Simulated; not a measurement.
# Sb2, r2SCAN: a self-consistent calculation at fixed positions

Program: an electronic-structure code (development build), plane waves with its own PAW datasets. The cell is a known structure type with other elements put in, then strained and with its atoms displaced. It was generated, and needn't be a real material.

## Input

Lengths are in Å, energies in eV and positions fractional. Keys for the starting density, mixing and convergence are left out.

```yaml
crystal:
  lattice:
    - [2.045025, 3.589908, 0.031556]
    - [-2.028722, 3.580495, 0.040843]
    - [-2.042767, 1.229114, 3.818353]
  atoms:
    - { symbol: Sb, position: [0.257469, 0.504201, 0.641027] }
    - { symbol: Sb, position: [0.76854, 0.394459, 0.336476] }
kpoints:
  mp_grid: { grid: [5, 6, 5], shift: [0.0, 0.5, 0.0] }
magnetization:
  spin_polarized: false
scf:
  occupations: { method: cold, width: 0.0116 }
  lower_state_search: "off"
hamiltonian:
  pseudopotentials: { kind: paw }
  xc: r2scan
basis:
  ecutwfc: 500
```

## Result

- Free energy: -12997.0655 eV per cell, -6498.5328 eV per atom (its zero depends on the PAW datasets)
- Energy extrapolated to zero smearing: -12997.0655 eV per cell
- Valence electrons: 30
- k-points at the start of the run: 75
- Spin: not polarised

Electrons near each atom are the smooth valence density's integral over a sphere (radii in Å: Sb 1.40). The spheres may overlap, only waves up to 11 Å⁻¹ are summed, and the values aren't ionic charges.

| Atom | Electrons |
|---|---|
| Sb 1 | 13.34 |
| Sb 2 | 13.34 |

Long-wave Fourier components of the smooth valence density, as its integral over the cell times exp(-iG·r), in electrons:

| h k l | d, Å | Re | Im |
|---|---|---|---|
| 0 0 1 | 3.801 | -11.9 | -0.84 |
| 1 1 0 | 3.400 | 5.76 | 1.39 |
| 1 0 0 | 3.394 | 0.67 | -0.05 |
| 0 1 1 | 3.390 | 4.79 | 1.96 |
| 1 1 1 | 3.063 | -16.5 | -5.23 |
| 1 0 -1 | 3.005 | -14.8 | 2.27 |
| 0 1 0 | 2.986 | -15.9 | -5.23 |
| 0 1 2 | 2.234 | 7.54 | 3.73 |
| 1 0 1 | 2.229 | 10.6 | -0.12 |
| 1 1 -1 | 2.209 | 7.77 | 1.30 |
| 2 1 0 | 2.065 | 11.6 | 1.81 |
| 1 2 1 | 2.057 | 9.80 | 7.08 |
| 1 -1 -1 | 2.037 | 10.3 | -5.26 |
| 1 1 2 | 1.942 | 8.36 | 3.32 |

This state isn't known to be the ground state.
